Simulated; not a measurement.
# IrMn3N, HSE06: a self-consistent calculation at fixed positions

Program: an electronic-structure code (development build), plane waves with its own PAW datasets. The cell is a known structure type with other elements put in, then strained and with its atoms displaced. It was generated, and needn't be a real material.

## Input

Lengths are in Å, energies in eV and positions fractional. Keys for the starting density, mixing and convergence are left out.

```yaml
crystal:
  lattice:
    - [3.895168, 0.036101, -0.013299]
    - [0.036101, 3.89034, 0.013523]
    - [-0.013299, 0.013523, 3.873716]
  atoms:
    - { symbol: Ir, position: [0.983833, 0.99623, 0.003951], spin: 1.0 }
    - { symbol: Mn, position: [0.019683, 0.528405, 0.517997], spin: 4.5 }
    - { symbol: Mn, position: [0.502017, 0.960355, 0.535449], spin: 4.5 }
    - { symbol: Mn, position: [0.481349, 0.503024, 0.968758], spin: 4.5 }
    - { symbol: "N", position: [0.458946, 0.488319, 0.527203] }
kpoints:
  mp_grid: { grid: [5, 5, 5], shift: [0, 0, 0] }
magnetization:
  spin_polarized: true
scf:
  occupations: { method: fermi_dirac, width: 0.089 }
hamiltonian:
  pseudopotentials: { kind: paw }
  xc: hse06
basis:
  ecutwfc: 420
```

## Result

- Free energy: -24014.6809 eV per cell, -4802.9362 eV per atom (its zero depends on the PAW datasets)
- Energy extrapolated to zero smearing: -24014.6641 eV per cell
- Valence electrons: 67
- k-points at the start of the run: 63
- Spin: collinear
- Total spin moment of the cell: about 3.8 μB

Electrons near each atom are the smooth valence density's integral over a sphere (radii in Å: Ir 1.40, Mn 1.40, N 1.02). The spheres may overlap, only waves up to 11 Å⁻¹ are summed, and the values aren't ionic charges. The spin moments are the program's own, from other spheres that don't overlap.

| Atom | Electrons | Spin moment, μB |
|---|---|---|
| Ir 1 | 16.13 | 0.17 |
| Mn 2 | 15.28 | 2.97 |
| Mn 3 | 15.09 | -3.14 |
| Mn 4 | 15.29 | 2.95 |
| N 5 | 5.49 | -0.03 |

Long-wave Fourier components of the smooth valence density, as its integral over the cell times exp(-iG·r), in electrons:

| h k l | d, Å | Re | Im |
|---|---|---|---|
| 1 0 0 | 3.895 | -3.36 | -2.46 |
| 0 1 0 | 3.890 | -3.59 | 5.28 |
| 0 0 1 | 3.874 | -3.23 | 6.66 |
| 1 1 0 | 2.778 | 2.96 | 3.84 |
| 1 0 -1 | 2.756 | 1.93 | 5.45 |
| 0 1 1 | 2.755 | 2.20 | -5.14 |
| 1 0 1 | 2.737 | 2.88 | -2.02 |
| 0 1 -1 | 2.735 | 3.61 | -1.77 |
| 1 -1 0 | 2.727 | 2.59 | 4.63 |
| 1 1 1 | 2.258 | 28.4 | -0.53 |
| 1 1 -1 | 2.257 | 28.7 | 1.07 |
| 1 -1 -1 | 2.240 | 29.3 | 0.31 |
| 1 -1 1 | 2.220 | 27.6 | -1.32 |
| 2 0 0 | 1.947 | 28.5 | 1.82 |

This state isn't known to be the ground state.
